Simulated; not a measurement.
# AsTm, PBE: a self-consistent calculation at fixed positions

Program: an electronic-structure code (development build), plane waves with its own PAW datasets. The cell is a known structure type with other elements put in, at an estimated volume. It was generated, and needn't be a real material.

## Input

Lengths are in Å, energies in eV and positions fractional. Keys for the starting density, mixing and convergence are left out.

```yaml
crystal:
  lattice:
    - [0.0, 2.933946, 2.933946]
    - [2.933946, 0.0, 2.933946]
    - [2.933946, 2.933946, 0.0]
  atoms:
    - { symbol: As, position: [0.0, 0.0, 0.0] }
    - { symbol: Tm, position: [0.5, 0.5, 0.5] }
kpoints:
  mp_grid: { grid: [5, 5, 5], shift: [0.0, 0.0, 0.0] }
magnetization:
  spin_polarized: false
scf:
  occupations: { method: gaussian, width: 0.0327 }
  lower_state_search: "off"
hamiltonian:
  pseudopotentials: { kind: paw }
  xc: pbe
basis:
  ecutwfc: 420
```

## Result

- Free energy: -17769.7543 eV per cell, -8884.8772 eV per atom (its zero depends on the PAW datasets)
- Energy extrapolated to zero smearing: -17769.7484 eV per cell
- Valence electrons: 38
- k-points at the start of the run: 10
- Spin: not polarised

Electrons near each atom are the smooth valence density's integral over a sphere (radii in Å: As 1.40, Tm 1.40). The spheres may overlap, only waves up to 11 Å⁻¹ are summed, and the values aren't ionic charges.

| Atom | Electrons |
|---|---|
| As 1 | 14.18 |
| Tm 2 | 20.84 |

Long-wave Fourier components of the smooth valence density, as its integral over the cell times exp(-iG·r), in electrons:

| h k l | d, Å | Re | Im |
|---|---|---|---|
| 0 1 0 | 3.388 | -5.89 | 0.00 |
| 1 0 0 | 3.388 | -5.89 | 0.00 |
| 0 0 1 | 3.388 | -5.89 | 0.00 |
| 1 1 1 | 3.388 | -5.89 | 0.00 |
| 0 1 1 | 2.934 | 25.5 | 0.00 |
| 1 0 1 | 2.934 | 25.5 | 0.00 |
| 1 1 0 | 2.934 | 25.5 | 0.00 |
| 1 -1 0 | 2.075 | 19.4 | 0.00 |
| 0 1 -1 | 2.075 | 19.4 | 0.00 |
| 1 0 -1 | 2.075 | 19.4 | 0.00 |
| 1 2 1 | 2.075 | 19.4 | 0.00 |
| 2 1 1 | 2.075 | 19.4 | 0.00 |
| 1 1 2 | 2.075 | 19.4 | 0.00 |
| 0 2 1 | 1.769 | -4.01 | 0.00 |

This state isn't known to be the ground state.
